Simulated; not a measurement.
# Sn6Hf10, a composed functional: a self-consistent calculation at fixed positions

Program: an electronic-structure code (development build), plane waves with its own PAW datasets. The cell is a crystal's, with a point defect. It was generated, and needn't be a real material.

## Input

Lengths are in Å, energies in eV and positions fractional. Keys for the starting density, mixing and convergence are left out.

```yaml
crystal:
  lattice:
    - [8.442316, 0.05571, -0.049107]
    - [-4.172912, 7.284298, -0.022927]
    - [-0.033635, -0.037552, 5.850595]
  atoms:
    - { symbol: Sn, position: [0.613305, 0.994691, 0.257319] }
    - { symbol: Sn, position: [0.610081, 0.598052, 0.754661] }
    - { symbol: Hf, position: [0.004264, 0.618642, 0.256774] }
    - { symbol: Sn, position: [0.387646, 0.999777, 0.757467] }
    - { symbol: Sn, position: [0.379206, 0.381988, 0.243414] }
    - { symbol: Sn, position: [0.99257, 0.352454, 0.757221] }
    - { symbol: Hf, position: [0.351225, 0.671932, 0.004779] }
    - { symbol: Hf, position: [0.667695, 0.335496, 0.4804] }
    - { symbol: Hf, position: [0.66583, 0.33134, 0.993284] }
    - { symbol: Sn, position: [0.3304, 0.663915, 0.495721] }
    - { symbol: Hf, position: [0.239655, 0.995219, 0.251025] }
    - { symbol: Hf, position: [0.240552, 0.239631, 0.758041] }
    - { symbol: Hf, position: [0.006687, 0.249322, 0.251059] }
    - { symbol: Hf, position: [0.763081, 0.990759, 0.746883] }
    - { symbol: Hf, position: [0.76275, 0.765272, 0.245085] }
    - { symbol: Hf, position: [0.982286, 0.758962, 0.75167] }
kpoints:
  mp_grid: { grid: [3, 3, 3], shift: [0.5, 0.5, 0.0] }
magnetization:
  spin_polarized: false
scf:
  occupations: { method: fermi_dirac }
  lower_state_search: "off"
hamiltonian:
  pseudopotentials: { kind: paw }
  xc: { exchange: { slater: 0.31, rpw86: 0.69 }, correlation: lda }
basis:
  ecutwfc: 420
```

## Result

- Free energy: -193840.6040 eV per cell, -12115.0378 eV per atom (its zero depends on the PAW datasets)
- Energy extrapolated to zero smearing: -193840.3785 eV per cell
- Valence electrons: 344
- k-points at the start of the run: 14
- Spin: not polarised

Electrons near each atom are the smooth valence density's integral over a sphere (radii in Å: Sn 1.40, Hf 1.40). The spheres may overlap, only waves up to 11 Å⁻¹ are summed, and the values aren't ionic charges.

| Atom | Electrons |
|---|---|
| Sn 1 | 12.61 |
| Sn 2 | 12.62 |
| Hf 3 | 24.19 |
| Sn 4 | 12.54 |
| Sn 5 | 12.62 |
| Sn 6 | 12.61 |
| Hf 7 | 24.06 |
| Hf 8 | 24.08 |
| Hf 9 | 24.09 |
| Sn 10 | 12.44 |
| Hf 11 | 23.90 |
| Hf 12 | 23.94 |
| Hf 13 | 23.91 |
| Hf 14 | 23.93 |
| Hf 15 | 23.90 |
| Hf 16 | 23.88 |

Long-wave Fourier components of the smooth valence density, as its integral over the cell times exp(-iG·r), in electrons:

| h k l | d, Å | Re | Im |
|---|---|---|---|
| 1 0 0 | 7.352 | 9.14 | 12.3 |
| 0 1 0 | 7.311 | -8.16 | -2.18 |
| 1 -1 0 | 7.270 | -3.12 | -15.3 |
| 0 0 1 | 5.850 | 13.2 | -14.1 |
| 1 0 -1 | 4.615 | -4.79 | 0.78 |
| 0 1 -1 | 4.596 | -13.4 | -2.22 |
| 1 -1 -1 | 4.565 | 6.13 | -5.31 |
| 1 -1 1 | 4.550 | -8.81 | 24.8 |
| 1 0 1 | 4.542 | -12.5 | -19.2 |
| 0 1 1 | 4.540 | 3.87 | 18.3 |
| 1 1 0 | 4.245 | -1.24 | 4.52 |
| 2 -1 0 | 4.221 | 6.55 | -6.39 |
| 1 -2 0 | 4.197 | 7.55 | 7.75 |
| 2 0 0 | 3.676 | -35.0 | -2.88 |

This state isn't known to be the ground state.
